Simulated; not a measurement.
# BiO3, PBE: a self-consistent calculation at fixed positions

Program: an electronic-structure code (development build), plane waves with its own PAW datasets. The system is an isolated atom, molecule or cluster in a periodic box.

## Input

Lengths are in Å, energies in eV and positions fractional. Keys for the starting density, mixing and convergence are left out.

```yaml
crystal:
  lattice:
    - [12.199665, 0.0, 0.0]
    - [0.0, 10.857081, 0.0]
    - [0.0, 0.0, 10.943572]
  atoms:
    - { symbol: Bi, position: [0.507449069, 0.438400929, 0.593737387], spin: 0.25 }
    - { symbol: O, position: [0.636372488, 0.56920932, 0.580038735], spin: 0.25 }
    - { symbol: O, position: [0.363627512, 0.480569059, 0.469446176], spin: 0.25 }
    - { symbol: O, position: [0.567052694, 0.43079068, 0.406262613], spin: 0.25 }
kpoints:
  mp_grid: { grid: [1, 1, 1], shift: [0.0, 0.0, 0.0] }
magnetization:
  spin_polarized: true
scf:
  occupations: { method: fermi_dirac, width: 0.0616 }
hamiltonian:
  pseudopotentials: { kind: paw }
  xc: pbe
basis:
  ecutwfc: 420
```

## Result

- Free energy: -14088.5708 eV per cell, -3522.1427 eV per atom (its zero depends on the PAW datasets)
- Energy extrapolated to zero smearing: -14088.5551 eV per cell
- Valence electrons: 33
- k-points at the start of the run: 1
- Spin: collinear
- Total spin moment of the cell: about 3.0 μB

Electrons near each atom are the smooth valence density's integral over a sphere (radii in Å: Bi 1.40, O 0.95). The spheres may overlap, only waves up to 11 Å⁻¹ are summed, and the values aren't ionic charges. The spin moments are the program's own, from other spheres that don't overlap.

| Atom | Electrons | Spin moment, μB |
|---|---|---|
| Bi 1 | 12.75 | -0.02 |
| O 2 | 5.32 | 0.75 |
| O 3 | 5.23 | 1.08 |
| O 4 | 5.26 | 1.02 |

Long-wave Fourier components of the smooth valence density, as its integral over the cell times exp(-iG·r), in electrons:

| h k l | d, Å | Re | Im |
|---|---|---|---|
| 1 0 0 | 12.200 | -27.2 | 3.20 |
| 0 0 1 | 10.944 | -27.6 | 5.90 |
| 0 1 0 | 10.857 | -29.5 | -5.79 |
| 1 0 1 | 8.146 | 20.4 | -7.42 |
| 1 0 -1 | 8.146 | 24.5 | 3.21 |
| 1 1 0 | 8.110 | 23.0 | 3.56 |
| 1 -1 0 | 8.110 | 25.5 | -8.40 |
| 0 1 1 | 7.707 | 24.7 | -0.53 |
| 0 1 -1 | 7.707 | 24.8 | 9.68 |
| 1 1 1 | 6.516 | -17.6 | 0.15 |
| 1 1 -1 | 6.516 | -20.3 | -6.66 |
| 1 -1 1 | 6.516 | -18.9 | 12.1 |
| 1 -1 -1 | 6.516 | -23.6 | 0.37 |
| 2 0 0 | 6.100 | 14.2 | -5.46 |

This state isn't known to be the ground state.
